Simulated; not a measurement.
# YRbSe2, revPBE with spin-orbit coupling: a self-consistent calculation at fixed positions

Program: an electronic-structure code (development build), plane waves with its own PAW datasets. The cell is a known structure type with other elements put in, at an estimated volume, with no exact symmetry. It was generated, and needn't be a real material.

## Input

Lengths are in Å, energies in eV and positions fractional. Keys for the starting density, mixing and convergence are left out.

```yaml
crystal:
  lattice:
    - [4.35624793, -0.09440444, -0.04644638]
    - [-2.25988095, 3.84197861, 0.04960875]
    - [-2.29275865, 1.36944773, 8.12314331]
  atoms:
    - { symbol: "Y", position: [0.495814, 0.521482, 0.503245] }
    - { symbol: Rb, position: [0.01464, 0.006273, 0.972676] }
    - { symbol: Se, position: [0.261537, 0.798018, 0.666844] }
    - { symbol: Se, position: [0.715606, 0.208576, 0.313492] }
kpoints:
  mp_grid: { grid: [5, 5, 3], shift: [0.5, 0.0, 0.0] }
magnetization:
  noncollinear: true
  spin_orbit: true
scf:
  occupations: { method: fermi_dirac }
hamiltonian:
  pseudopotentials: { kind: paw_fr }
  xc: revpbe
basis:
  ecutwfc: 420
```

## Result

- Free energy: -18080.6817 eV per cell, -4520.1704 eV per atom (its zero depends on the PAW datasets)
- Energy extrapolated to zero smearing: -18080.6817 eV per cell
- Valence electrons: 52
- k-points at the start of the run: 38
- Spin: spinor wavefunctions, with every site's spin moment under 0.01 μB

Electrons near each atom are the smooth valence density's integral over a sphere (radii in Å: Y 1.40, Rb 1.40, Se 1.40). The spheres may overlap, only waves up to 11 Å⁻¹ are summed, and the values aren't ionic charges.

| Atom | Electrons |
|---|---|
| Y 1 | 8.76 |
| Rb 2 | 7.46 |
| Se 3 | 15.14 |
| Se 4 | 15.06 |

Long-wave Fourier components of the smooth valence density, as its integral over the cell times exp(-iG·r), in electrons:

| h k l | d, Å | Re | Im |
|---|---|---|---|
| 0 0 1 | 8.089 | -15.4 | 0.64 |
| 0 0 2 | 4.045 | -3.41 | -0.31 |
| 1 -1 -1 | 3.814 | 6.84 | -2.13 |
| 0 1 0 | 3.739 | 5.84 | 0.54 |
| 1 0 0 | 3.658 | -4.65 | -0.91 |
| 1 -1 0 | 3.641 | -12.9 | -1.48 |
| 0 1 1 | 3.633 | -12.8 | -1.29 |
| 1 0 -1 | 3.556 | -8.90 | -1.24 |
| 1 -1 -2 | 3.287 | 26.4 | -1.17 |
| 0 1 -1 | 3.196 | 26.7 | -2.97 |
| 1 0 1 | 3.147 | 31.2 | 3.23 |
| 0 1 2 | 3.008 | 11.9 | 3.52 |
| 1 -1 1 | 2.978 | 11.1 | 1.61 |
| 1 0 -2 | 2.962 | 17.5 | -3.05 |

This state isn't known to be the ground state.
